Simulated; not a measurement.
# Bi2Pb2F2S3, PBE: a self-consistent calculation at fixed positions

Program: an electronic-structure code (development build), plane waves with its own PAW datasets. The cell is a known structure type with other elements put in, then strained and with its atoms displaced. It was generated, and needn't be a real material.

## Input

Lengths are in Å, energies in eV and positions fractional. Keys for the starting density, mixing and convergence are left out.

```yaml
crystal:
  lattice:
    - [1.945887, 3.347195, -0.059751]
    - [-2.055363, 3.410401, -0.051236]
    - [-0.033881, -0.254983, 15.813412]
  atoms:
    - { symbol: Bi, position: [0.994693, 0.953701, 0.196713] }
    - { symbol: Bi, position: [0.99593, 0.99251, 0.808888] }
    - { symbol: Pb, position: [0.312782, 0.355031, 0.597227] }
    - { symbol: Pb, position: [0.682258, 0.687717, 0.392698] }
    - { symbol: F, position: [0.322528, 0.344772, 0.913843] }
    - { symbol: F, position: [0.660405, 0.681578, 0.087336] }
    - { symbol: S, position: [0.344934, 0.340116, 0.297687] }
    - { symbol: S, position: [0.687646, 0.665351, 0.701258] }
    - { symbol: S, position: [0.003032, 0.029001, 0.502019] }
kpoints:
  mp_grid: { grid: [5, 5, 2], shift: [0.5, 0.5, 0.5] }
magnetization:
  spin_polarized: false
scf:
  occupations: { method: fermi_dirac, width: 0.0791 }
  lower_state_search: "off"
hamiltonian:
  pseudopotentials: { kind: paw }
  xc: pbe
basis:
  ecutwfc: 420
```

## Result

- Free energy: -52927.7100 eV per cell, -5880.8567 eV per atom (its zero depends on the PAW datasets)
- Energy extrapolated to zero smearing: -52927.6673 eV per cell
- Valence electrons: 90
- k-points at the start of the run: 25
- Spin: not polarised

Electrons near each atom are the smooth valence density's integral over a sphere (radii in Å: Bi 1.40, Pb 1.40, F 0.96, S 1.32). The spheres may overlap, only waves up to 11 Å⁻¹ are summed, and the values aren't ionic charges.

| Atom | Electrons |
|---|---|
| Bi 1 | 12.57 |
| Bi 2 | 12.52 |
| Pb 3 | 12.06 |
| Pb 4 | 12.04 |
| F 5 | 6.55 |
| F 6 | 6.54 |
| S 7 | 5.42 |
| S 8 | 5.35 |
| S 9 | 5.40 |

Long-wave Fourier components of the smooth valence density, as its integral over the cell times exp(-iG·r), in electrons:

| h k l | d, Å | Re | Im |
|---|---|---|---|
| 0 0 1 | 15.807 | -9.02 | -0.85 |
| 0 0 2 | 7.904 | -10.1 | 0.90 |
| 0 0 3 | 5.269 | -10.6 | 2.03 |
| 0 0 4 | 3.952 | -12.9 | -2.28 |
| 0 1 0 | 3.491 | 3.13 | 4.08 |
| 0 1 -1 | 3.418 | -5.20 | 2.30 |
| 0 1 1 | 3.400 | 16.3 | 0.22 |
| 1 0 0 | 3.394 | 5.34 | 0.36 |
| 1 1 0 | 3.376 | 1.07 | 4.47 |
| 1 0 -1 | 3.332 | -5.10 | -0.84 |
| 1 1 -1 | 3.324 | 12.1 | -0.47 |
| 1 0 1 | 3.304 | 13.2 | 1.25 |
| 1 1 1 | 3.280 | 0.14 | 1.70 |
| 0 1 -2 | 3.208 | -11.7 | -4.57 |

This state isn't known to be the ground state.
